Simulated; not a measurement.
# Co4As8, PBE: a self-consistent calculation at fixed positions

Program: an electronic-structure code (development build), plane waves with its own PAW datasets. The cell is a slab in vacuum. It was generated, and needn't be a real material.

## Input

Lengths are in Å, energies in eV and positions fractional. Keys for the starting density, mixing and convergence are left out.

```yaml
crystal:
  lattice:
    - [6.083595, 0.0, 0.0]
    - [-2.494783, 5.375913, 0.0]
    - [0.0, 0.0, 15.424507]
  atoms:
    - { symbol: Co, position: [0.243698, 0.278909, 0.284183] }
    - { symbol: Co, position: [0.200291, 0.728198, 0.097057] }
    - { symbol: Co, position: [0.64141, 0.694117, 0.279157] }
    - { symbol: Co, position: [0.761699, 0.249076, 0.090863] }
    - { symbol: As, position: [0.168154, 0.344173, 0.036143] }
    - { symbol: As, position: [0.313018, 0.683393, 0.230799] }
    - { symbol: As, position: [0.816479, 0.633806, 0.14745] }
    - { symbol: As, position: [0.656119, 0.324899, 0.334749] }
    - { symbol: As, position: [0.314509, 0.144123, 0.13261] }
    - { symbol: As, position: [0.047269, 0.792828, 0.321889] }
    - { symbol: As, position: [0.634335, 0.844077, 0.025674] }
    - { symbol: As, position: [0.840193, 0.138358, 0.233981] }
kpoints:
  mp_grid: { grid: [3, 4, 1], shift: [0.5, 0.0, 0.0] }
magnetization:
  spin_polarized: false
scf:
  occupations: { method: fermi_dirac }
  lower_state_search: "off"
hamiltonian:
  pseudopotentials: { kind: paw }
  xc: pbe
basis:
  ecutwfc: 420
```

## Result

- Free energy: -59351.0264 eV per cell, -4945.9189 eV per atom (its zero depends on the PAW datasets)
- Energy extrapolated to zero smearing: -59350.9176 eV per cell
- Valence electrons: 188
- k-points at the start of the run: 7
- Spin: not polarised

Electrons near each atom are the smooth valence density's integral over a sphere (radii in Å: Co 1.39, As 1.40). The spheres may overlap, only waves up to 11 Å⁻¹ are summed, and the values aren't ionic charges.

| Atom | Electrons |
|---|---|
| Co 1 | 16.65 |
| Co 2 | 16.99 |
| Co 3 | 17.16 |
| Co 4 | 16.75 |
| As 5 | 14.08 |
| As 6 | 14.48 |
| As 7 | 14.12 |
| As 8 | 14.01 |
| As 9 | 14.16 |
| As 10 | 13.99 |
| As 11 | 13.79 |
| As 12 | 14.14 |

Long-wave Fourier components of the smooth valence density, as its integral over the cell times exp(-iG·r), in electrons:

| h k l | d, Å | Re | Im |
|---|---|---|---|
| 0 0 1 | 15.425 | 58.2 | -135 |
| 0 0 2 | 7.712 | -39.5 | -38.1 |
| 1 0 0 | 5.518 | 1.80 | 1.60 |
| 0 1 0 | 5.376 | -10.0 | 1.46 |
| 1 0 1 | 5.196 | 3.35 | -6.18 |
| 1 0 -1 | 5.196 | 0.99 | -2.76 |
| 0 0 3 | 5.141 | 26.8 | -4.17 |
| 0 1 1 | 5.076 | 4.27 | 9.30 |
| 0 1 -1 | 5.076 | -0.61 | -9.20 |
| 1 -1 0 | 5.060 | 0.25 | 5.35 |
| 1 -1 1 | 4.808 | -18.0 | 15.3 |
| 1 -1 -1 | 4.808 | -7.20 | 23.5 |
| 1 0 2 | 4.488 | -5.65 | -6.06 |
| 1 0 -2 | 4.488 | 7.89 | 4.44 |

This state isn't known to be the ground state.
